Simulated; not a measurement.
# Os2P4, a composed functional: a self-consistent calculation at fixed positions

Program: an electronic-structure code (development build), plane waves with its own PAW datasets. The cell is strained, with displaced atoms. It was generated, and needn't be a real material. It carries a charge of -1 e.

## Input

Lengths are in Å, energies in eV and positions fractional. Keys for the starting density, mixing and convergence are left out.

```yaml
crystal:
  lattice:
    - [5.172335, 0.016105, -0.010264]
    - [0.018606, 6.039444, -0.008575]
    - [-0.005863, -0.00424, 2.916941]
  atoms:
    - { symbol: Os, position: [0.029658, 0.965731, 0.014132] }
    - { symbol: Os, position: [0.541616, 0.472421, 0.528758] }
    - { symbol: P, position: [0.179027, 0.402203, 0.064083] }
    - { symbol: P, position: [0.860332, 0.605901, 0.945168] }
    - { symbol: P, position: [0.637194, 0.137736, 0.477959] }
    - { symbol: P, position: [0.323365, 0.903864, 0.552604] }
kpoints:
  mp_grid: { grid: [4, 3, 6], shift: [0.5, 0.0, 0.0] }
magnetization:
  spin_polarized: false
scf:
  occupations: { method: fermi_dirac }
  lower_state_search: "off"
hamiltonian:
  pseudopotentials: { kind: paw }
  xc: { exchange: r2scan, correlation: pbe }
total_charge: -1
basis:
  ecutwfc: 500
```

## Result

- Free energy: -25813.6034 eV per cell, -4302.2672 eV per atom (its zero depends on the PAW datasets)
- Energy extrapolated to zero smearing: -25813.5645 eV per cell
- Valence electrons: 53
- k-points at the start of the run: 36
- Spin: not polarised

Electrons near each atom are the smooth valence density's integral over a sphere (radii in Å: Os 1.40, P 1.39). The spheres may overlap, only waves up to 11 Å⁻¹ are summed, and the values aren't ionic charges.

| Atom | Electrons |
|---|---|
| Os 1 | 15.54 |
| Os 2 | 15.64 |
| P 3 | 5.11 |
| P 4 | 5.47 |
| P 5 | 5.37 |
| P 6 | 5.77 |

Long-wave Fourier components of the smooth valence density, as the integral over the cell of the density times exp(-iG·r), in electrons:

| h k l | d, Å | Re | Im |
|---|---|---|---|
| 0 1 0 | 6.039 | -0.59 | -0.01 |
| 1 0 0 | 5.172 | 0.15 | -0.04 |
| 1 1 0 | 3.941 | 18.6 | 0.02 |
| 1 -1 0 | 3.917 | 16.0 | -10.7 |
| 0 2 0 | 3.020 | 18.2 | 6.99 |
| 0 0 1 | 2.917 | -0.06 | 1.08 |
| 0 1 -1 | 2.630 | 12.1 | 5.20 |
| 0 1 1 | 2.624 | 11.1 | 1.63 |
| 1 2 0 | 2.615 | 4.01 | 0.52 |
| 1 -2 0 | 2.601 | -3.58 | -0.80 |
| 2 0 0 | 2.586 | 11.8 | -6.78 |
| 1 0 -1 | 2.545 | 17.8 | -1.41 |
| 1 0 1 | 2.536 | 16.3 | -5.37 |
| 2 1 0 | 2.383 | -1.75 | 1.08 |

This state isn't known to be the ground state.
